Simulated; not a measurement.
# Y4Cd4, r2SCAN: a self-consistent calculation at fixed positions

Program: an electronic-structure code (development build), plane waves with its own PAW datasets. The cell is strained, with displaced atoms. It was generated, and needn't be a real material.

## Input

Lengths are in Å, energies in eV and positions fractional. Keys for the starting density, mixing and convergence are left out.

```yaml
crystal:
  lattice:
    - [3.801866, 3.617671, -3.601745]
    - [-3.793903, 3.795754, 3.787791]
    - [3.819706, 0.097005, 3.716589]
  atoms:
    - { symbol: "Y", position: [0.251543, 0.250257, 0.491587] }
    - { symbol: "Y", position: [0.747802, 0.754911, 0.497646] }
    - { symbol: "Y", position: [0.495437, 0.987952, 0.998289] }
    - { symbol: "Y", position: [0.003964, 0.500357, 0.005254] }
    - { symbol: Cd, position: [0.993114, 0.99825, 0.002874] }
    - { symbol: Cd, position: [0.495771, 0.500585, 0.012435] }
    - { symbol: Cd, position: [0.762854, 0.236962, 0.49827] }
    - { symbol: Cd, position: [0.252018, 0.754774, 0.508967] }
kpoints:
  mp_grid: { grid: [3, 3, 4], shift: [0.0, 0.0, 0.5] }
magnetization:
  spin_polarized: false
scf:
  occupations: { method: fermi_dirac }
  lower_state_search: "off"
hamiltonian:
  pseudopotentials: { kind: paw }
  xc: r2scan
basis:
  ecutwfc: 500
```

## Result

- Free energy: -48514.8193 eV per cell, -6064.3524 eV per atom (its zero depends on the PAW datasets)
- Energy extrapolated to zero smearing: -48514.6978 eV per cell
- Valence electrons: 124
- k-points at the start of the run: 18
- Spin: not polarised

Electrons near each atom are the smooth valence density's integral over a sphere (radii in Å: Y 1.40, Cd 1.40). The spheres may overlap, only waves up to 11 Å⁻¹ are summed, and the values aren't ionic charges.

| Atom | Electrons |
|---|---|
| Y 1 | 8.77 |
| Y 2 | 8.77 |
| Y 3 | 8.77 |
| Y 4 | 8.76 |
| Cd 5 | 18.84 |
| Cd 6 | 18.85 |
| Cd 7 | 18.84 |
| Cd 8 | 18.85 |

Long-wave Fourier components of the smooth valence density, as the integral over the cell of the density times exp(-iG·r), in electrons:

| h k l | d, Å | Re | Im |
|---|---|---|---|
| 0 1 0 | 6.170 | 2.25 | 1.01 |
| 1 0 0 | 5.973 | 1.00 | -0.23 |
| 0 0 1 | 5.325 | -0.02 | -1.64 |
| 1 -1 0 | 5.294 | 0.22 | 4.49 |
| 1 0 1 | 4.069 | -0.12 | 0.53 |
| 0 1 1 | 4.061 | -3.30 | 2.03 |
| 0 1 -1 | 4.002 | -0.62 | -0.52 |
| 1 0 -1 | 3.886 | -1.65 | -0.71 |
| 1 -1 1 | 3.809 | 35.5 | -3.57 |
| 1 1 0 | 3.703 | 35.5 | 0.23 |
| 1 -1 -1 | 3.702 | 35.1 | 1.42 |
| 1 -2 0 | 3.230 | -3.59 | 0.81 |
| 2 -1 0 | 3.144 | -3.84 | 0.82 |
| 1 1 1 | 3.095 | 0.08 | 0.86 |

This state isn't known to be the ground state.
